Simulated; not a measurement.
# O2AgCu, r2SCAN with spin-orbit coupling: a self-consistent calculation at fixed positions

Program: an electronic-structure code (development build), plane waves with its own PAW datasets. The cell is a known structure type with other elements put in, at an estimated volume. It was generated, and needn't be a real material.

## Input

Lengths are in Å, energies in eV and positions fractional. Keys for the starting density, mixing and convergence are left out.

```yaml
crystal:
  lattice:
    - [1.461568, 2.53151, 0.0]
    - [-1.461568, 2.53151, 0.0]
    - [0.0, -1.68767, 6.036119]
  atoms:
    - { symbol: O, position: [0.125, 0.125, 0.375] }
    - { symbol: O, position: [0.875, 0.875, 0.625] }
    - { symbol: Ag, position: [0.0, 0.0, 0.0] }
    - { symbol: Cu, position: [0.5, 0.5, 0.5], spin: 1, spin_axis: [0.5, 0.86603, 0.0] }
kpoints:
  mp_grid: { grid: [7, 7, 3], shift: [0.5, 0.5, 0.0] }
magnetization:
  noncollinear: true
  spin_orbit: true
scf:
  occupations: { method: fermi_dirac }
hamiltonian:
  pseudopotentials: { kind: paw_fr }
  xc: r2scan
basis:
  ecutwfc: 500
```

## Result

- Free energy: -15358.3378 eV per cell, -3839.5845 eV per atom (its zero depends on the PAW datasets)
- Energy extrapolated to zero smearing: -15358.3206 eV per cell
- Valence electrons: 50
- k-points at the start of the run: 74
- Spin: spinor wavefunctions
- Total spin moment of the cell: about (0.9, 1.6, 0.0) μB

Electrons near each atom are the smooth valence density's integral over a sphere (radii in Å: O 0.95, Ag 1.40, Cu 1.40). The spheres may overlap, only waves up to 11 Å⁻¹ are summed, and the values aren't ionic charges. The spin moments are the program's own, under a smooth weight round each atom that overlaps its neighbours', so an atom can show some of a neighbour's spin and they needn't add up to the total.

| Atom | Electrons | Spin moment (x, y, z), μB |
|---|---|---|
| O 1 | 5.76 | 0.28, 0.49, 0.00 |
| O 2 | 5.76 | 0.28, 0.49, 0.00 |
| Ag 3 | 17.97 | 0.01, 0.03, 0.00 |
| Cu 4 | 20.58 | 0.53, 0.93, 0.00 |

Long-wave Fourier components of the smooth valence density, as the integral over the cell of the density times exp(-iG·r), in electrons:

| h k l | d, Å | Re | Im |
|---|---|---|---|
| 0 0 1 | 6.036 | -8.47 | 0.00 |
| 0 0 2 | 3.018 | 27.1 | 0.00 |
| 0 1 0 | 2.507 | 3.23 | 0.00 |
| 1 0 0 | 2.507 | 3.23 | 0.00 |
| 1 1 -1 | 2.507 | 3.23 | 0.00 |
| 1 1 0 | 2.438 | 23.5 | 0.00 |
| 0 1 -1 | 2.438 | 23.5 | 0.00 |
| 1 0 -1 | 2.438 | 23.5 | 0.00 |
| 0 1 1 | 2.209 | 14.8 | 0.00 |
| 1 0 1 | 2.209 | 14.8 | 0.00 |
| 1 1 -2 | 2.209 | 14.8 | 0.00 |
| 1 1 1 | 2.075 | -7.31 | 0.00 |
| 0 1 -2 | 2.075 | -7.31 | 0.00 |
| 1 0 -2 | 2.075 | -7.31 | 0.00 |

This state isn't known to be the ground state.
